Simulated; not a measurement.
# Ti2Si4, PBE0: a self-consistent calculation at fixed positions

Program: an electronic-structure code (development build), plane waves with its own PAW datasets. The cell is strained, with displaced atoms. It was generated, and needn't be a real material.

## Input

Lengths are in Å, energies in eV and positions fractional. Keys for the starting density, mixing and convergence are left out.

```yaml
crystal:
  lattice:
    - [-4.278488, 2.502691, 0.066333]
    - [-0.079353, 2.48419, 4.396177]
    - [4.202056, 2.371044, -0.013209]
  atoms:
    - { symbol: Ti, position: [0.982861, 0.990857, 0.980406], spin: 1.0 }
    - { symbol: Ti, position: [0.75101, 0.494425, 0.263802], spin: 1.0 }
    - { symbol: Si, position: [0.688615, 0.994193, 0.361544], spin: 0.0 }
    - { symbol: Si, position: [0.316683, 8.5e-05, 0.63844], spin: 0.0 }
    - { symbol: Si, position: [0.118112, 0.472027, 0.953064], spin: 0.0 }
    - { symbol: Si, position: [0.404809, 0.502056, 0.578894], spin: 0.0 }
kpoints:
  mp_grid: { grid: [5, 4, 5], shift: [0, 0, 0] }
magnetization:
  spin_polarized: true
scf:
  occupations: { method: gaussian, width: 0.1356 }
hamiltonian:
  pseudopotentials: { kind: paw }
  xc: pbe0
basis:
  ecutwfc: 420
```

## Result

- Free energy: -7547.1063 eV per cell, -1257.8510 eV per atom (its zero depends on the PAW datasets)
- Energy extrapolated to zero smearing: -7547.1060 eV per cell
- Valence electrons: 40
- k-points at the start of the run: 51
- Spin: collinear
- Total spin moment of the cell: about 0.1 μB

Electrons near each atom are the smooth valence density's integral over a sphere (radii in Å: Ti 1.40, Si 1.40). The spheres may overlap, only waves up to 11 Å⁻¹ are summed, and the values aren't ionic charges. The spin moments are the program's own, from other spheres that don't overlap.

| Atom | Electrons | Spin moment, μB |
|---|---|---|
| Ti 1 | 11.05 | 0.02 |
| Ti 2 | 11.01 | 0.02 |
| Si 3 | 3.48 | 0.00 |
| Si 4 | 3.45 | 0.00 |
| Si 5 | 3.45 | 0.00 |
| Si 6 | 3.45 | 0.00 |

Long-wave Fourier components of the smooth valence density, as its integral over the cell times exp(-iG·r), in electrons:

| h k l | d, Å | Re | Im |
|---|---|---|---|
| 0 1 0 | 4.368 | 0.03 | -0.06 |
| 1 0 -1 | 4.238 | 0.17 | -0.80 |
| 1 1 0 | 3.887 | 7.33 | -5.26 |
| 1 0 0 | 3.803 | 7.04 | 7.34 |
| 0 1 1 | 3.776 | 6.61 | 8.40 |
| 0 0 1 | 3.748 | 5.60 | -6.09 |
| 1 1 -1 | 3.070 | 12.5 | 1.05 |
| 1 -1 -1 | 3.014 | 12.7 | -0.16 |
| 1 2 0 | 2.440 | 5.08 | 6.85 |
| 1 1 1 | 2.436 | -0.26 | 2.15 |
| 2 1 -1 | 2.401 | 6.03 | 7.54 |
| 0 2 1 | 2.398 | 5.04 | -4.04 |
| 1 -1 0 | 2.377 | 5.33 | -4.93 |
| 0 1 -1 | 2.377 | 5.91 | -5.92 |

This state isn't known to be the ground state.
